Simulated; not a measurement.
# Ga4Pt4Mn4, PBE: a self-consistent calculation at fixed positions

Program: an electronic-structure code (development build), plane waves with its own PAW datasets. The cell is strained, with displaced atoms. It was generated, and needn't be a real material.

## Input

Lengths are in Å, energies in eV and positions fractional. Keys for the starting density, mixing and convergence are left out.

```yaml
crystal:
  lattice:
    - [6.520216, 3.519844, 0.146301]
    - [-2.302108, 3.742764, 0.027844]
    - [0.076307, 0.085478, 5.863868]
  atoms:
    - { symbol: Ga, position: [0.172758, 0.467604, 0.761957] }
    - { symbol: Ga, position: [0.676561, 0.030586, 0.738095] }
    - { symbol: Ga, position: [0.339433, 0.982989, 0.267358] }
    - { symbol: Ga, position: [0.841023, 0.487855, 0.240087] }
    - { symbol: Pt, position: [0.152837, 0.514628, 0.239254] }
    - { symbol: Pt, position: [0.666826, 0.000943, 0.250662] }
    - { symbol: Pt, position: [0.339013, 0.989863, 0.757112] }
    - { symbol: Pt, position: [0.829615, 0.53468, 0.732007] }
    - { symbol: Mn, position: [0.987232, 0.07488, 0.041417] }
    - { symbol: Mn, position: [0.485341, 0.513046, 0.998335] }
    - { symbol: Mn, position: [0.010112, 0.996426, 0.49393] }
    - { symbol: Mn, position: [0.506484, 0.518075, 0.510311] }
kpoints:
  mp_grid: { grid: [3, 4, 3], shift: [0.5, 0.0, 0.0] }
magnetization:
  spin_polarized: false
scf:
  occupations: { method: fermi_dirac }
  lower_state_search: "off"
hamiltonian:
  pseudopotentials: { kind: paw }
  xc: pbe
basis:
  ecutwfc: 420
```

## Result

- Free energy: -80818.2065 eV per cell, -6734.8505 eV per atom (its zero depends on the PAW datasets)
- Energy extrapolated to zero smearing: -80817.7717 eV per cell
- Valence electrons: 184
- k-points at the start of the run: 19
- Spin: not polarised

Electrons near each atom are the smooth valence density's integral over a sphere (radii in Å: Ga 1.40, Pt 1.40, Mn 1.40). The spheres may overlap, only waves up to 11 Å⁻¹ are summed, and the values aren't ionic charges.

| Atom | Electrons |
|---|---|
| Ga 1 | 12.24 |
| Ga 2 | 12.28 |
| Ga 3 | 12.26 |
| Ga 4 | 12.46 |
| Pt 5 | 17.12 |
| Pt 6 | 17.06 |
| Pt 7 | 17.02 |
| Pt 8 | 17.03 |
| Mn 9 | 14.39 |
| Mn 10 | 14.16 |
| Mn 11 | 14.22 |
| Mn 12 | 14.17 |

Long-wave Fourier components of the smooth valence density, as the integral over the cell of the density times exp(-iG·r), in electrons:

| h k l | d, Å | Re | Im |
|---|---|---|---|
| 1 0 0 | 7.394 | 0.74 | 0.85 |
| 0 0 1 | 5.860 | -1.03 | -3.01 |
| 1 0 1 | 4.682 | 1.23 | -9.04 |
| 1 0 -1 | 4.508 | 0.38 | 3.79 |
| 0 1 0 | 4.387 | -0.88 | -1.68 |
| 1 -1 0 | 3.870 | -2.69 | 7.98 |
| 2 0 0 | 3.697 | 2.51 | 2.66 |
| 1 1 0 | 3.682 | 0.09 | -5.68 |
| 0 1 1 | 3.536 | -3.39 | -9.59 |
| 0 1 -1 | 3.488 | -4.06 | -2.38 |
| 1 -1 1 | 3.241 | 7.43 | 14.0 |
| 1 -1 -1 | 3.218 | -11.1 | 4.84 |
| 2 0 1 | 3.183 | -8.07 | -2.71 |
| 1 1 1 | 3.163 | 3.80 | -4.02 |

This state isn't known to be the ground state. Spin polarisation was switched off, and a magnetic state may lie much lower.
